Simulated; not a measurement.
# LaSiAl2Ru2, r2SCAN: a self-consistent calculation at fixed positions

Program: an electronic-structure code (development build), plane waves with its own PAW datasets. The cell is a known structure type with other elements put in, at an estimated volume. It was generated, and needn't be a real material.

## Input

Lengths are in Å, energies in eV and positions fractional. Keys for the starting density, mixing and convergence are left out.

```yaml
crystal:
  lattice:
    - [4.405865, 0.0, 0.0]
    - [0.0, 4.405865, 0.0]
    - [0.0, 0.0, 5.923981]
  atoms:
    - { symbol: La, position: [0.0, 0.0, 0.5] }
    - { symbol: Si, position: [0.0, 0.0, 0.0] }
    - { symbol: Al, position: [0.5, 0.5, 0.2537] }
    - { symbol: Al, position: [0.5, 0.5, 0.7463] }
    - { symbol: Ru, position: [0.0, 0.5, 0.0] }
    - { symbol: Ru, position: [0.5, 0.0, 0.0] }
kpoints:
  mp_grid: { grid: [4, 4, 3], shift: [0.5, 0.5, 0.0] }
magnetization:
  spin_polarized: false
scf:
  occupations: { method: gaussian, width: 0.0193 }
  lower_state_search: "off"
hamiltonian:
  pseudopotentials: { kind: paw }
  xc: r2scan
basis:
  ecutwfc: 500
```

## Result

- Free energy: -19769.1421 eV per cell, -3294.8570 eV per atom (its zero depends on the PAW datasets)
- Energy extrapolated to zero smearing: -19769.1406 eV per cell
- Valence electrons: 53
- k-points at the start of the run: 6
- Spin: not polarised

Electrons near each atom are the smooth valence density's integral over a sphere (radii in Å: La 1.40, Si 1.40, Al 1.40, Ru 1.40). The spheres may overlap, only waves up to 11 Å⁻¹ are summed, and the values aren't ionic charges.

| Atom | Electrons |
|---|---|
| La 1 | 8.16 |
| Si 2 | 4.61 |
| Al 3 | 2.10 |
| Al 4 | 2.10 |
| Ru 5 | 15.49 |
| Ru 6 | 15.49 |

Long-wave Fourier components of the smooth valence density, as its integral over the cell times exp(-iG·r), in electrons:

| h k l | d, Å | Re | Im |
|---|---|---|---|
| 0 0 1 | 5.924 | 22.6 | 0.00 |
| 0 1 0 | 4.406 | 5.94 | 0.00 |
| 1 0 0 | 4.406 | 5.94 | 0.00 |
| 0 1 1 | 3.535 | -3.41 | 0.00 |
| 0 1 -1 | 3.535 | -3.41 | 0.00 |
| 1 0 1 | 3.535 | -3.41 | 0.00 |
| 1 0 -1 | 3.535 | -3.41 | 0.00 |
| 1 1 0 | 3.115 | -13.6 | 0.00 |
| 1 -1 0 | 3.115 | -13.6 | 0.00 |
| 0 0 2 | 2.962 | 22.9 | 0.00 |
| 1 1 1 | 2.757 | -20.4 | 0.00 |
| 1 1 -1 | 2.757 | -20.4 | 0.00 |
| 1 -1 1 | 2.757 | -20.4 | 0.00 |
| 1 -1 -1 | 2.757 | -20.4 | 0.00 |

This state isn't known to be the ground state.
